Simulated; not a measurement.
# Si8Os6Sc2, PBE: a self-consistent calculation at fixed positions

Program: an electronic-structure code (development build), plane waves with its own PAW datasets. The cell is a known structure type with other elements put in, then strained and with its atoms displaced. It was generated, and needn't be a real material.

## Input

Lengths are in Å, energies in eV and positions fractional. Keys for the starting density, mixing and convergence are left out.

```yaml
crystal:
  lattice:
    - [3.241793, -0.181007, 0.039198]
    - [1.982782, -6.770205, -0.014899]
    - [-0.130458, -0.057428, -10.949842]
  atoms:
    - { symbol: Si, position: [0.600029, 0.729422, 0.742521] }
    - { symbol: Si, position: [0.383195, 0.268309, 0.252232] }
    - { symbol: Os, position: [0.189056, 0.593063, 0.392034] }
    - { symbol: Os, position: [0.806662, 0.382129, 0.89746] }
    - { symbol: Os, position: [0.798408, 0.406463, 0.60129] }
    - { symbol: Os, position: [0.141644, 0.603935, 0.103308] }
    - { symbol: Si, position: [0.348133, 0.267254, 0.753151] }
    - { symbol: Si, position: [0.657231, 0.709431, 0.242355] }
    - { symbol: Sc, position: [0.527547, 0.004237, 0.015506] }
    - { symbol: Sc, position: [0.501202, 0.009572, 0.493169] }
    - { symbol: Si, position: [0.197393, 0.677978, 0.896096] }
    - { symbol: Si, position: [0.841585, 0.293679, 0.381573] }
    - { symbol: Si, position: [0.849899, 0.301545, 0.096592] }
    - { symbol: Si, position: [0.156468, 0.687515, 0.608548] }
    - { symbol: Os, position: [0.025218, 0.986633, 0.747404] }
    - { symbol: Os, position: [0.98839, 0.02659, 0.249784] }
kpoints:
  mp_grid: { grid: [6, 3, 2], shift: [0.0, 0.5, 0.5] }
magnetization:
  spin_polarized: false
scf:
  occupations: { method: fermi_dirac }
  lower_state_search: "off"
hamiltonian:
  pseudopotentials: { kind: paw }
  xc: pbe
basis:
  ecutwfc: 420
```

## Result

- Free energy: -77663.2953 eV per cell, -4853.9560 eV per atom (its zero depends on the PAW datasets)
- Energy extrapolated to zero smearing: -77663.0604 eV per cell
- Valence electrons: 150
- k-points at the start of the run: 18
- Spin: not polarised

Electrons near each atom are the smooth valence density's integral over a sphere (radii in Å: Si 1.40, Os 1.40, Sc 1.40). The spheres may overlap, only waves up to 11 Å⁻¹ are summed, and the values aren't ionic charges.

| Atom | Electrons |
|---|---|
| Si 1 | 4.67 |
| Si 2 | 4.86 |
| Os 3 | 15.01 |
| Os 4 | 15.18 |
| Os 5 | 15.00 |
| Os 6 | 15.18 |
| Si 7 | 4.14 |
| Si 8 | 4.29 |
| Sc 9 | 9.58 |
| Sc 10 | 9.53 |
| Si 11 | 4.05 |
| Si 12 | 4.43 |
| Si 13 | 4.25 |
| Si 14 | 4.27 |
| Os 15 | 15.19 |
| Os 16 | 15.35 |

Long-wave Fourier components of the smooth valence density, as its integral over the cell times exp(-iG·r), in electrons:

| h k l | d, Å | Re | Im |
|---|---|---|---|
| 0 0 1 | 10.947 | 0.34 | -2.07 |
| 0 1 0 | 6.649 | -4.26 | -3.36 |
| 0 1 1 | 5.714 | 10.3 | -0.78 |
| 0 1 -1 | 5.652 | -8.81 | -0.16 |
| 0 0 2 | 5.473 | -3.26 | -1.41 |
| 0 1 2 | 4.252 | -14.4 | -1.29 |
| 0 1 -2 | 4.200 | -19.9 | 0.38 |
| 0 0 3 | 3.649 | 1.68 | -2.42 |
| 0 2 0 | 3.324 | 34.7 | -3.56 |
| 1 1 0 | 3.218 | 14.4 | 0.81 |
| 0 1 3 | 3.216 | 18.9 | -2.64 |
| 0 2 1 | 3.192 | -29.0 | -1.03 |
| 0 1 -3 | 3.182 | -20.5 | 3.93 |
| 0 2 -1 | 3.170 | 22.2 | 1.97 |

This state isn't known to be the ground state.
